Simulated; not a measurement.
# RuLuSr2O6, PBE +U with spin-orbit coupling: a self-consistent calculation at fixed positions

Program: an electronic-structure code (development build), plane waves with its own PAW datasets. The cell is a known structure type with other elements put in, at an estimated volume. It was generated, and needn't be a real material.

## Input

Lengths are in Å, energies in eV and positions fractional. Keys for the starting density, mixing and convergence are left out.

```yaml
crystal:
  lattice:
    - [0.0, 4.19428814, 4.19428814]
    - [4.19428814, 0.0, 4.19428814]
    - [4.19428814, 4.19428814, 0.0]
  atoms:
    - { symbol: Ru, position: [0.0, 0.0, 0.0] }
    - { symbol: Lu, position: [0.5, 0.5, 0.5] }
    - { symbol: Sr, position: [0.25, 0.25, 0.25] }
    - { symbol: Sr, position: [0.75, 0.75, 0.75] }
    - { symbol: O, position: [0.762261429, 0.237738571, 0.237738571] }
    - { symbol: O, position: [0.237738571, 0.762261429, 0.762261429] }
    - { symbol: O, position: [0.237738571, 0.762261429, 0.237738571] }
    - { symbol: O, position: [0.762261429, 0.237738571, 0.762261429] }
    - { symbol: O, position: [0.237738571, 0.237738571, 0.762261429] }
    - { symbol: O, position: [0.762261429, 0.762261429, 0.237738571] }
kpoints:
  mp_grid: { grid: [4, 4, 4], shift: [0.0, 0.0, 0.0] }
magnetization:
  noncollinear: true
  spin_orbit: true
scf:
  occupations: { method: fermi_dirac }
hamiltonian:
  pseudopotentials: { kind: paw_fr }
  xc: pbe
  hubbard:
    projectors: all-electron-ortho-atomic
    sites: [{ species: Ru, l: d, u_eff: 2.75 }]
basis:
  ecutwfc: 420
```

## Result

- Free energy: -31130.1583 eV per cell, -3113.0158 eV per atom (its zero depends on the PAW datasets)
- Energy extrapolated to zero smearing: -31130.0821 eV per cell
- Valence electrons: 97
- k-points at the start of the run: 8
- Spin: spinor wavefunctions, with every site's spin moment under 0.01 μB

Electrons near each atom are the smooth valence density's integral over a sphere (radii in Å: Ru 1.40, Lu 1.40, Sr 1.40, O 0.95). The spheres may overlap, only waves up to 11 Å⁻¹ are summed, and the values aren't ionic charges.

| Atom | Electrons |
|---|---|
| Ru 1 | 15.60 |
| Lu 2 | 23.21 |
| Sr 3 | 7.93 |
| Sr 4 | 7.93 |
| O 5 | 5.65 |
| O 6 | 5.65 |
| O 7 | 5.65 |
| O 8 | 5.65 |
| O 9 | 5.65 |
| O 10 | 5.65 |

Eigenvalues of the Hubbard occupation matrices (spin and orbital together):

- Ru 1 4d: 0.45 0.45 0.45 0.45 0.45 0.45 0.87 0.87 0.87 0.87

Long-wave Fourier components of the smooth valence density, as the integral over the cell of the density times exp(-iG·r), in electrons:

| h k l | d, Å | Re | Im |
|---|---|---|---|
| 0 0 1 | 4.843 | -5.85 | 0.00 |
| 0 1 0 | 4.843 | -5.85 | 0.00 |
| 1 0 0 | 4.843 | -5.85 | 0.00 |
| 1 1 1 | 4.843 | -5.85 | 0.00 |
| 0 1 1 | 4.194 | 30.0 | 0.00 |
| 1 0 1 | 4.194 | 30.0 | 0.00 |
| 1 1 0 | 4.194 | 30.0 | 0.00 |
| 0 1 -1 | 2.966 | 26.7 | 0.00 |
| 1 0 -1 | 2.966 | 26.7 | 0.00 |
| 1 1 2 | 2.966 | 26.7 | 0.00 |
| 1 2 1 | 2.966 | 26.7 | 0.00 |
| 1 -1 0 | 2.966 | 26.7 | 0.00 |
| 2 1 1 | 2.966 | 26.7 | 0.00 |
| 0 1 2 | 2.529 | -8.08 | 0.00 |

A later search on this cell and these settings reached a state 65 meV per atom lower, so the state above isn't the ground state.
